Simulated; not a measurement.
# CNKF3Mo, PBEsol: a self-consistent calculation at fixed positions

Program: an electronic-structure code (development build), plane waves with its own PAW datasets. The cell is a stack of two films. It was generated, and needn't be a real material.

## Input

Lengths are in Å, energies in eV and positions fractional. Keys for the starting density, mixing and convergence are left out.

```yaml
crystal:
  lattice:
    - [3.816123, -0.011096, -0.039648]
    - [0.101534, 3.839286, 0.032597]
    - [-0.083327, 0.07103, 7.970705]
  atoms:
    - { symbol: C, position: [0.930926, 0.452243, 0.366434] }
    - { symbol: "N", position: [0.092149, 0.611849, 0.281983] }
    - { symbol: K, position: [0.534811, 0.054483, 0.080347] }
    - { symbol: F, position: [0.430048, 0.271418, 0.84248] }
    - { symbol: F, position: [0.918421, 0.283049, 0.595913] }
    - { symbol: F, position: [0.41836, 0.777761, 0.596158] }
    - { symbol: Mo, position: [0.427741, 0.274088, 0.595133] }
kpoints:
  mp_grid: { grid: [5, 5, 3], shift: [0.5, 0.0, 0.5] }
magnetization:
  spin_polarized: false
scf:
  occupations: { method: fermi_dirac }
  lower_state_search: "off"
hamiltonian:
  pseudopotentials: { kind: paw }
  xc: pbesol
basis:
  ecutwfc: 420
```

## Result

- Free energy: -9437.0611 eV per cell, -1348.1516 eV per atom (its zero depends on the PAW datasets)
- Energy extrapolated to zero smearing: -9437.0072 eV per cell
- Valence electrons: 53
- k-points at the start of the run: 38
- Spin: not polarised

Electrons near each atom are the smooth valence density's integral over a sphere (radii in Å: C 1.06, N 1.02, K 1.40, F 0.96, Mo 1.40). The spheres may overlap, only waves up to 11 Å⁻¹ are summed, and the values aren't ionic charges.

| Atom | Electrons |
|---|---|
| C 1 | 4.82 |
| N 2 | 5.44 |
| K 3 | 7.96 |
| F 4 | 6.75 |
| F 5 | 6.87 |
| F 6 | 6.81 |
| Mo 7 | 13.39 |

Long-wave Fourier components of the smooth valence density, as its integral over the cell times exp(-iG·r), in electrons:

| h k l | d, Å | Re | Im |
|---|---|---|---|
| 0 0 1 | 7.968 | -14.2 | 9.04 |
| 0 0 2 | 3.984 | 4.48 | -15.3 |
| 0 1 0 | 3.839 | -2.43 | -15.6 |
| 1 0 0 | 3.814 | -14.0 | -6.31 |
| 0 1 1 | 3.483 | 18.4 | 2.84 |
| 1 0 -1 | 3.469 | -7.22 | 13.5 |
| 0 1 -1 | 3.435 | -2.85 | 1.64 |
| 1 0 1 | 3.412 | 0.10 | -8.52 |
| 0 1 2 | 2.789 | 1.54 | -9.41 |
| 1 0 -2 | 2.785 | -5.30 | -6.53 |
| 0 1 -2 | 2.740 | 7.60 | 3.00 |
| 1 1 0 | 2.739 | -6.57 | 5.89 |
| 1 0 2 | 2.727 | -5.68 | 9.93 |
| 1 -1 0 | 2.674 | -9.51 | -3.34 |

This state isn't known to be the ground state.
